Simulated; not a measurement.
# Mg2Sn2O6, PBE: a self-consistent calculation at fixed positions

Program: an electronic-structure code (development build), plane waves with its own PAW datasets. The cell is a known structure type with other elements put in, at an estimated volume. It was generated, and needn't be a real material.

## Input

Lengths are in Å, energies in eV and positions fractional. Keys for the starting density, mixing and convergence are left out.

```yaml
crystal:
  lattice:
    - [2.571605, 4.45415, 0.0]
    - [-2.571605, 4.45415, 0.0]
    - [-2.571605, 1.484713, 4.771857]
  atoms:
    - { symbol: Mg, position: [0.359, 0.282, 0.077] }
    - { symbol: Mg, position: [0.641, 0.718, 0.923] }
    - { symbol: Sn, position: [0.15363, 0.69274, 0.46089] }
    - { symbol: Sn, position: [0.84637, 0.30726, 0.53911] }
    - { symbol: O, position: [0.5606, 0.2231, 0.7308] }
    - { symbol: O, position: [0.2163, 0.8298, 0.7308] }
    - { symbol: O, position: [0.9539, 0.4855, 0.7308] }
    - { symbol: O, position: [0.4394, 0.7769, 0.2692] }
    - { symbol: O, position: [0.7837, 0.1702, 0.2692] }
    - { symbol: O, position: [0.0461, 0.5145, 0.2692] }
kpoints:
  mp_grid: { grid: [4, 5, 4], shift: [0.5, 0.0, 0.5] }
magnetization:
  spin_polarized: false
scf:
  occupations: { method: fermi_dirac }
  lower_state_search: "off"
hamiltonian:
  pseudopotentials: { kind: paw }
  xc: pbe
basis:
  ecutwfc: 420
```

## Result

- Free energy: -19304.5319 eV per cell, -1930.4532 eV per atom (its zero depends on the PAW datasets)
- Energy extrapolated to zero smearing: -19304.5319 eV per cell
- Valence electrons: 84
- k-points at the start of the run: 40
- Spin: not polarised

Electrons near each atom are the smooth valence density's integral over a sphere (radii in Å: Mg 1.40, Sn 1.40, O 0.95). The spheres may overlap, only waves up to 11 Å⁻¹ are summed, and the values aren't ionic charges.

| Atom | Electrons |
|---|---|
| Mg 1 | 9.29 |
| Mg 2 | 9.29 |
| Sn 3 | 13.44 |
| Sn 4 | 13.44 |
| O 5 | 5.85 |
| O 6 | 5.85 |
| O 7 | 5.85 |
| O 8 | 5.85 |
| O 9 | 5.85 |
| O 10 | 5.85 |

Long-wave Fourier components of the smooth valence density, as its integral over the cell times exp(-iG·r), in electrons:

| h k l | d, Å | Re | Im |
|---|---|---|---|
| 0 0 1 | 4.772 | -10.0 | 0.00 |
| 0 1 1 | 4.253 | 3.92 | 0.00 |
| 1 0 0 | 4.253 | 3.92 | 0.00 |
| 1 1 0 | 4.253 | 3.92 | 0.00 |
| 0 1 0 | 3.782 | -13.3 | 0.00 |
| 1 0 -1 | 3.782 | -13.3 | 0.00 |
| 1 1 1 | 3.782 | -13.3 | 0.00 |
| 0 1 2 | 2.790 | -21.5 | 0.00 |
| 1 0 1 | 2.790 | -21.5 | 0.00 |
| 1 1 -1 | 2.790 | -21.5 | 0.00 |
| 1 2 1 | 2.572 | 15.8 | 0.00 |
| 1 -1 -1 | 2.572 | 15.8 | 0.00 |
| 2 1 0 | 2.572 | 15.8 | 0.00 |
| 1 1 2 | 2.409 | 3.92 | 0.00 |

This state isn't known to be the ground state.
